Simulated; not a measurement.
# Na2Mn4O8, a composed functional: a self-consistent calculation at fixed positions

Program: an electronic-structure code (development build), plane waves with its own PAW datasets. The cell is disordered. It was generated, and needn't be a real material.

## Input

Lengths are in Å, energies in eV and positions fractional. Keys for the starting density, mixing and convergence are left out.

```yaml
crystal:
  lattice:
    - [4.975372, -0.426066, 0.27517]
    - [-0.06799, 5.846849, -1.087505]
    - [0.562897, 0.7475, 5.868761]
  atoms:
    - { symbol: Na, position: [0.823909, 0.278153, 0.792066] }
    - { symbol: Na, position: [0.619564, 0.759495, 0.906036] }
    - { symbol: Mn, position: [0.810946, 0.194473, 0.267714] }
    - { symbol: Mn, position: [0.504975, 0.805314, 0.391891] }
    - { symbol: Mn, position: [0.320308, 0.409218, 0.189893] }
    - { symbol: Mn, position: [0.997829, 0.892566, 0.517928] }
    - { symbol: O, position: [0.302761, 0.128434, 0.758171] }
    - { symbol: O, position: [0.888019, 0.543505, 0.108427] }
    - { symbol: O, position: [0.170023, 0.840398, 0.848171] }
    - { symbol: O, position: [0.788893, 0.546596, 0.415139] }
    - { symbol: O, position: [0.429476, 0.429486, 0.693942] }
    - { symbol: O, position: [0.18333, 0.551749, 0.88946] }
    - { symbol: O, position: [0.406684, 0.214889, 0.478958] }
    - { symbol: O, position: [0.994015, 0.880714, 0.122706] }
kpoints:
  mp_grid: { grid: [4, 3, 3], shift: [0.0, 0.0, 0.0] }
magnetization:
  spin_polarized: false
scf:
  occupations: { method: tetrahedron }
  lower_state_search: "off"
hamiltonian:
  pseudopotentials: { kind: paw }
  xc: { exchange: { rpbe: 0.31, slater: 0.69 }, correlation: pbe }
basis:
  ecutwfc: 420
```

## Result

- Free energy: -22700.1125 eV per cell, -1621.4366 eV per atom (its zero depends on the PAW datasets)
- Valence electrons: 126
- k-points at the start of the run: 19
- Spin: not polarised

Electrons near each atom are the smooth valence density's integral over a sphere (radii in Å: Na 1.40, Mn 1.40, O 0.95). The spheres may overlap, only waves up to 11 Å⁻¹ are summed, and the values aren't ionic charges.

| Atom | Electrons |
|---|---|
| Na 1 | 8.38 |
| Na 2 | 8.45 |
| Mn 3 | 14.20 |
| Mn 4 | 14.06 |
| Mn 5 | 13.96 |
| Mn 6 | 14.09 |
| O 7 | 5.34 |
| O 8 | 5.36 |
| O 9 | 5.35 |
| O 10 | 5.36 |
| O 11 | 5.36 |
| O 12 | 5.39 |
| O 13 | 5.38 |
| O 14 | 5.35 |

Long-wave Fourier components of the smooth valence density, as the integral over the cell of the density times exp(-iG·r), in electrons:

| h k l | d, Å | Re | Im |
|---|---|---|---|
| 0 1 0 | 5.909 | -1.35 | 2.78 |
| 0 0 1 | 5.880 | -7.64 | -12.5 |
| 1 0 0 | 4.929 | 1.54 | 2.25 |
| 0 1 -1 | 4.263 | -11.7 | -5.82 |
| 0 1 1 | 4.079 | -18.5 | 1.95 |
| 1 0 1 | 4.052 | 14.9 | -3.38 |
| 1 -1 0 | 3.983 | 9.05 | 4.01 |
| 1 1 0 | 3.614 | 11.2 | 5.01 |
| 1 0 -1 | 3.553 | -3.74 | -4.51 |
| 1 -1 1 | 3.530 | 7.11 | 8.13 |
| 1 1 1 | 3.181 | 0.44 | 3.21 |
| 1 -1 -1 | 3.106 | -18.1 | 7.64 |
| 1 1 -1 | 2.987 | -8.70 | 2.25 |
| 0 2 0 | 2.954 | -14.1 | 20.4 |

This state isn't known to be the ground state. Spin polarisation was switched off, and a magnetic state may lie much lower.
